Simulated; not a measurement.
# ZnCsBr3, PBE: a self-consistent calculation at fixed positions

Program: an electronic-structure code (development build), plane waves with its own PAW datasets. The cell is a known structure type with other elements put in, then strained and with its atoms displaced. It was generated, and needn't be a real material.

## Input

Lengths are in Å, energies in eV and positions fractional. Keys for the starting density, mixing and convergence are left out.

```yaml
crystal:
  lattice:
    - [5.236488, -0.004462, -0.007756]
    - [-0.004462, 5.276727, -0.043901]
    - [-0.007756, -0.043901, 5.220897]
  atoms:
    - { symbol: Zn, position: [0.475798, 0.499354, 0.512741] }
    - { symbol: Cs, position: [0.03026, 0.973341, 0.012117] }
    - { symbol: Br, position: [0.007308, 0.47217, 0.515894] }
    - { symbol: Br, position: [0.482425, 0.004663, 0.485714] }
    - { symbol: Br, position: [0.514002, 0.503633, 0.978199] }
kpoints:
  mp_grid: { grid: [4, 4, 4], shift: [0.5, 0.5, 0.5] }
magnetization:
  spin_polarized: false
scf:
  occupations: { method: gaussian, width: 0.0514 }
  lower_state_search: "off"
hamiltonian:
  pseudopotentials: { kind: paw }
  xc: pbe
basis:
  ecutwfc: 420
```

## Result

- Free energy: -17345.0186 eV per cell, -3469.0037 eV per atom (its zero depends on the PAW datasets)
- Energy extrapolated to zero smearing: -17345.0186 eV per cell
- Valence electrons: 42
- k-points at the start of the run: 32
- Spin: not polarised

Electrons near each atom are the smooth valence density's integral over a sphere (radii in Å: Zn 1.40, Cs 1.40, Br 1.40). The spheres may overlap, only waves up to 11 Å⁻¹ are summed, and the values aren't ionic charges.

| Atom | Electrons |
|---|---|
| Zn 1 | 11.08 |
| Cs 2 | 6.70 |
| Br 3 | 6.12 |
| Br 4 | 6.13 |
| Br 5 | 6.13 |

Long-wave Fourier components of the smooth valence density, as its integral over the cell times exp(-iG·r), in electrons:

| h k l | d, Å | Re | Im |
|---|---|---|---|
| 0 1 0 | 5.276 | -9.55 | 0.01 |
| 1 0 0 | 5.237 | -9.49 | -3.08 |
| 0 0 1 | 5.220 | -9.53 | 1.16 |
| 0 1 -1 | 3.742 | 9.26 | 4.03 |
| 1 -1 0 | 3.720 | 9.21 | -0.05 |
| 1 1 0 | 3.713 | 9.35 | 0.09 |
| 1 0 -1 | 3.703 | 9.27 | 2.44 |
| 1 0 1 | 3.692 | 9.22 | 0.71 |
| 0 1 1 | 3.680 | 9.38 | -0.73 |
| 1 1 -1 | 3.046 | 3.61 | -1.95 |
| 1 -1 1 | 3.043 | 3.02 | -1.90 |
| 1 -1 -1 | 3.016 | 3.36 | -3.57 |
| 1 1 1 | 3.006 | 3.26 | -0.28 |
| 0 2 0 | 2.638 | 16.2 | 1.28 |

This state isn't known to be the ground state.
